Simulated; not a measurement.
# F12Zn4Cs4, a composed functional: a self-consistent calculation at fixed positions

Program: an electronic-structure code (development build), plane waves with its own PAW datasets. The cell is disordered. It was generated, and needn't be a real material.

## Input

Lengths are in Å, energies in eV and positions fractional. Keys for the starting density, mixing and convergence are left out.

```yaml
crystal:
  lattice:
    - [8.584657, -1.553606, 0.704053]
    - [0.463038, 6.174034, 1.334821]
    - [0.892355, 1.022232, 7.326717]
  atoms:
    - { symbol: F, position: [0.664881, 0.60044, 0.047342] }
    - { symbol: F, position: [0.392998, 0.290609, 0.951947] }
    - { symbol: F, position: [0.798603, 0.764889, 0.261682] }
    - { symbol: F, position: [0.160005, 0.115731, 0.446132] }
    - { symbol: F, position: [0.120819, 0.50855, 0.836303] }
    - { symbol: F, position: [0.863961, 0.253605, 0.742477] }
    - { symbol: F, position: [0.2203, 0.322937, 0.039351] }
    - { symbol: F, position: [0.5307, 0.602378, 0.909437] }
    - { symbol: Zn, position: [0.367712, 0.319636, 0.251117] }
    - { symbol: Zn, position: [0.343773, 0.759526, 0.801226] }
    - { symbol: Zn, position: [0.892632, 0.874741, 0.594902] }
    - { symbol: Zn, position: [0.146757, 0.04625, 0.960096] }
    - { symbol: Cs, position: [0.844288, 0.252843, 0.11877] }
    - { symbol: Cs, position: [0.598178, 0.416003, 0.59852] }
    - { symbol: Cs, position: [0.467125, 0.873041, 0.152345] }
    - { symbol: Cs, position: [0.060633, 0.54736, 0.39841] }
    - { symbol: F, position: [0.992942, 0.963609, 0.798428] }
    - { symbol: F, position: [0.069663, 0.023951, 0.30175] }
    - { symbol: F, position: [0.653273, 0.835741, 0.71764] }
    - { symbol: F, position: [0.525699, 0.125217, 0.396327] }
kpoints:
  mp_grid: { grid: [2, 3, 3], shift: [0.0, 0.5, 0.5] }
magnetization:
  spin_polarized: false
scf:
  occupations: { method: fermi_dirac }
  lower_state_search: "off"
hamiltonian:
  pseudopotentials: { kind: paw }
  xc: { exchange: slater, correlation: pbe }
basis:
  ecutwfc: 420
```

## Result

- Free energy: -44020.6472 eV per cell, -2201.0324 eV per atom (its zero depends on the PAW datasets)
- Energy extrapolated to zero smearing: -44020.4982 eV per cell
- Valence electrons: 168
- k-points at the start of the run: 10
- Spin: not polarised

Electrons near each atom are the smooth valence density's integral over a sphere (radii in Å: F 0.96, Zn 1.40, Cs 1.40). The spheres may overlap, only waves up to 11 Å⁻¹ are summed, and the values aren't ionic charges.

| Atom | Electrons |
|---|---|
| F 1 | 6.55 |
| F 2 | 6.65 |
| F 3 | 6.56 |
| F 4 | 6.62 |
| F 5 | 6.56 |
| F 6 | 6.58 |
| F 7 | 6.65 |
| F 8 | 6.61 |
| Zn 9 | 10.95 |
| Zn 10 | 10.82 |
| Zn 11 | 10.79 |
| Zn 12 | 10.86 |
| Cs 13 | 6.69 |
| Cs 14 | 6.68 |
| Cs 15 | 6.67 |
| Cs 16 | 6.66 |
| F 17 | 6.58 |
| F 18 | 6.61 |
| F 19 | 6.59 |
| F 20 | 6.58 |

Long-wave Fourier components of the smooth valence density, as its integral over the cell times exp(-iG·r), in electrons:

| h k l | d, Å | Re | Im |
|---|---|---|---|
| 1 0 0 | 8.515 | 2.85 | -11.4 |
| 0 0 1 | 6.816 | 17.3 | 5.89 |
| 1 0 1 | 5.990 | -17.0 | -11.0 |
| 0 1 0 | 5.860 | 11.1 | -4.78 |
| 0 1 1 | 5.585 | -31.1 | -3.72 |
| 1 -1 0 | 5.225 | 40.6 | 1.02 |
| 1 0 -1 | 4.836 | -5.55 | -22.0 |
| 1 1 1 | 4.731 | 10.6 | 1.86 |
| 1 -1 -1 | 4.612 | 24.8 | 18.9 |
| 1 1 0 | 4.509 | 1.05 | -5.00 |
| 2 0 0 | 4.258 | 6.69 | -1.01 |
| 2 0 1 | 4.023 | -10.0 | 1.44 |
| 0 1 -1 | 3.801 | 5.56 | -3.21 |
| 1 -1 1 | 3.799 | -8.00 | -1.40 |

This state isn't known to be the ground state.
